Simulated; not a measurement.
# SnNSc3, r2SCAN: a self-consistent calculation at fixed positions

Program: an electronic-structure code (development build), plane waves with its own PAW datasets. The cell is a known structure type with other elements put in, then strained and with its atoms displaced. It was generated, and needn't be a real material.

## Input

Lengths are in Å, energies in eV and positions fractional. Keys for the starting density, mixing and convergence are left out.

```yaml
crystal:
  lattice:
    - [4.38489, -0.008261, 0.001941]
    - [-0.008261, 4.390393, -0.004424]
    - [0.001941, -0.004424, 4.392044]
  atoms:
    - { symbol: Sn, position: [0.997851, 0.009555, 0.001754] }
    - { symbol: "N", position: [0.508599, 0.493931, 0.49133] }
    - { symbol: Sc, position: [0.507033, 0.502265, 0.007107] }
    - { symbol: Sc, position: [0.992637, 0.495887, 0.52056] }
    - { symbol: Sc, position: [0.515214, 0.015752, 0.5086] }
kpoints:
  mp_grid: { grid: [4, 4, 4], shift: [0.5, 0.5, 0.0] }
magnetization:
  spin_polarized: false
scf:
  occupations: { method: cold, width: 0.1737 }
  lower_state_search: "off"
hamiltonian:
  pseudopotentials: { kind: paw }
  xc: r2scan
basis:
  ecutwfc: 500
```

## Result

- Free energy: -12851.5150 eV per cell, -2570.3030 eV per atom (its zero depends on the PAW datasets)
- Energy extrapolated to zero smearing: -12851.5075 eV per cell
- Valence electrons: 52
- k-points at the start of the run: 32
- Spin: not polarised

Electrons near each atom are the smooth valence density's integral over a sphere (radii in Å: Sn 1.40, N 1.02, Sc 1.40). The spheres may overlap, only waves up to 11 Å⁻¹ are summed, and the values aren't ionic charges.

| Atom | Electrons |
|---|---|
| Sn 1 | 12.49 |
| N 2 | 5.02 |
| Sc 3 | 9.80 |
| Sc 4 | 9.81 |
| Sc 5 | 9.82 |

Long-wave Fourier components of the smooth valence density, as its integral over the cell times exp(-iG·r), in electrons:

| h k l | d, Å | Re | Im |
|---|---|---|---|
| 0 0 1 | 4.392 | -1.74 | 0.80 |
| 0 1 0 | 4.390 | -1.87 | -1.72 |
| 1 0 0 | 4.385 | -1.78 | 1.92 |
| 1 -1 0 | 3.108 | 5.48 | -0.07 |
| 0 1 -1 | 3.108 | 5.44 | 0.64 |
| 1 0 1 | 3.104 | 5.49 | 0.17 |
| 0 1 1 | 3.102 | 5.54 | 0.45 |
| 1 0 -1 | 3.102 | 5.60 | -1.61 |
| 1 1 0 | 3.097 | 5.62 | -0.04 |
| 1 -1 1 | 2.540 | 20.1 | -0.72 |
| 1 -1 -1 | 2.535 | 20.1 | 2.23 |
| 1 1 -1 | 2.532 | 19.9 | 0.22 |
| 1 1 1 | 2.530 | 19.9 | -2.71 |
| 0 0 2 | 2.196 | 22.0 | -1.94 |

This state isn't known to be the ground state.
